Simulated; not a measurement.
# TbPb3, HSE06: a self-consistent calculation at fixed positions

Program: an electronic-structure code (development build), plane waves with its own PAW datasets. The cell is a known structure type with other elements put in, at an estimated volume. It was generated, and needn't be a real material.

## Input

Lengths are in Å, energies in eV and positions fractional. Keys for the starting density, mixing and convergence are left out.

```yaml
crystal:
  lattice:
    - [4.782591, 0.0, 0.0]
    - [0.0, 4.782591, 0.0]
    - [0.0, 0.0, 4.782591]
  atoms:
    - { symbol: Tb, position: [0.0, 0.0, 0.0] }
    - { symbol: Pb, position: [0.0, 0.5, 0.5] }
    - { symbol: Pb, position: [0.5, 0.0, 0.5] }
    - { symbol: Pb, position: [0.5, 0.5, 0.0] }
kpoints:
  mp_grid: { grid: [2, 2, 2], shift: [0, 0, 0] }
magnetization:
  spin_polarized: false
scf:
  occupations: { method: fermi_dirac }
hamiltonian:
  pseudopotentials: { kind: paw }
  xc: hse06
basis:
  ecutwfc: 420
```

## Result

The hybrid ran on the mesh above. Its free energy and density were then corrected to a 4×4×4 mesh, by adding the change that a PBE run showed between the two meshes.

- Free energy: -45669.6664 eV per cell, -11417.4166 eV per atom (its zero depends on the PAW datasets)
- Valence electrons: 61
- Spin: not polarised

Electrons near each atom are the smooth valence density's integral over a sphere (radii in Å: Tb 1.40, Pb 1.40). The spheres may overlap, only waves up to 11 Å⁻¹ are summed, and the values aren't ionic charges.

| Atom | Electrons |
|---|---|
| Tb 1 | 16.68 |
| Pb 2 | 12.08 |
| Pb 3 | 12.08 |
| Pb 4 | 12.08 |

Long-wave Fourier components of the smooth valence density, as its integral over the cell times exp(-iG·r), in electrons:

| h k l | d, Å | Re | Im |
|---|---|---|---|
| 0 0 1 | 4.783 | 4.41 | 0.00 |
| 0 1 0 | 4.783 | 4.41 | 0.00 |
| 1 0 0 | 4.783 | 4.41 | 0.00 |
| 0 1 1 | 3.382 | 4.02 | 0.00 |
| 0 1 -1 | 3.382 | 4.02 | 0.00 |
| 1 0 1 | 3.382 | 4.02 | 0.00 |
| 1 0 -1 | 3.382 | 4.02 | 0.00 |
| 1 1 0 | 3.382 | 4.02 | 0.00 |
| 1 -1 0 | 3.382 | 4.02 | 0.00 |
| 1 1 1 | 2.761 | 31.2 | 0.00 |
| 1 1 -1 | 2.761 | 31.2 | 0.00 |
| 1 -1 1 | 2.761 | 31.2 | 0.00 |
| 1 -1 -1 | 2.761 | 31.2 | 0.00 |
| 0 0 2 | 2.391 | 26.4 | 0.00 |

A later search on this cell and these settings reached a lower state, so the state above isn't the ground state.
